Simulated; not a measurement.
# Li4C4N4, PBE: a self-consistent calculation at fixed positions

Program: an electronic-structure code (development build), plane waves with its own PAW datasets. The cell is disordered. It was generated, and needn't be a real material.

## Input

Lengths are in Å, energies in eV and positions fractional. Keys for the starting density, mixing and convergence are left out.

```yaml
crystal:
  lattice:
    - [6.001289, -1.319322, 0.667468]
    - [-0.145267, 6.338766, 0.027804]
    - [1.163571, -0.352729, 6.008907]
  atoms:
    - { symbol: Li, position: [0.553, 0.655236, 0.127716] }
    - { symbol: Li, position: [0.276504, 0.787273, 0.817697] }
    - { symbol: Li, position: [0.967512, 0.040989, 0.203564] }
    - { symbol: Li, position: [0.883287, 0.981052, 0.725607] }
    - { symbol: C, position: [0.22298, 0.34019, 0.850914] }
    - { symbol: C, position: [0.498087, 0.189578, 0.95405] }
    - { symbol: C, position: [0.784508, 0.35719, 0.615951] }
    - { symbol: C, position: [0.489667, 0.218283, 0.432344] }
    - { symbol: "N", position: [0.036596, 0.668449, 0.353032] }
    - { symbol: "N", position: [0.840326, 0.370828, 0.037996] }
    - { symbol: "N", position: [0.179364, 0.380759, 0.418956] }
    - { symbol: "N", position: [0.644778, 0.64264, 0.53349] }
kpoints:
  mp_grid: { grid: [3, 3, 3], shift: [0.5, 0.5, 0.5] }
magnetization:
  spin_polarized: false
scf:
  occupations: { method: fermi_dirac }
  lower_state_search: "off"
hamiltonian:
  pseudopotentials: { kind: paw }
  xc: pbe
basis:
  ecutwfc: 420
```

## Result

- Free energy: -3322.3726 eV per cell, -276.8644 eV per atom (its zero depends on the PAW datasets)
- Energy extrapolated to zero smearing: -3322.2217 eV per cell
- Valence electrons: 48
- k-points at the start of the run: 14
- Spin: not polarised

Electrons near each atom are the smooth valence density's integral over a sphere (radii in Å: Li 1.40, C 1.06, N 1.02). The spheres may overlap, only waves up to 11 Å⁻¹ are summed, and the values aren't ionic charges.

| Atom | Electrons |
|---|---|
| Li 1 | 2.21 |
| Li 2 | 2.23 |
| Li 3 | 2.27 |
| Li 4 | 2.27 |
| C 5 | 2.93 |
| C 6 | 2.96 |
| C 7 | 2.89 |
| C 8 | 2.86 |
| N 9 | 4.14 |
| N 10 | 4.15 |
| N 11 | 4.14 |
| N 12 | 4.18 |

Long-wave Fourier components of the smooth valence density, as its integral over the cell times exp(-iG·r), in electrons:

| h k l | d, Å | Re | Im |
|---|---|---|---|
| 0 1 0 | 6.162 | -9.82 | -7.21 |
| 0 0 1 | 5.843 | -4.13 | -0.87 |
| 1 0 0 | 5.735 | 1.92 | 2.38 |
| 1 0 1 | 4.884 | -1.59 | -3.78 |
| 1 -1 0 | 4.779 | -0.25 | -1.82 |
| 0 1 1 | 4.271 | 5.99 | -1.67 |
| 1 -1 1 | 4.221 | -5.46 | 0.75 |
| 0 1 -1 | 4.209 | 2.22 | -6.01 |
| 1 1 0 | 3.788 | -1.61 | 0.27 |
| 1 0 -1 | 3.593 | -0.13 | 2.95 |
| 1 1 1 | 3.527 | 5.81 | -1.26 |
| 1 -1 -1 | 3.333 | -2.84 | 0.44 |
| 0 2 0 | 3.081 | -6.29 | 0.58 |
| 1 -2 0 | 3.017 | 2.34 | -3.58 |

This state isn't known to be the ground state.
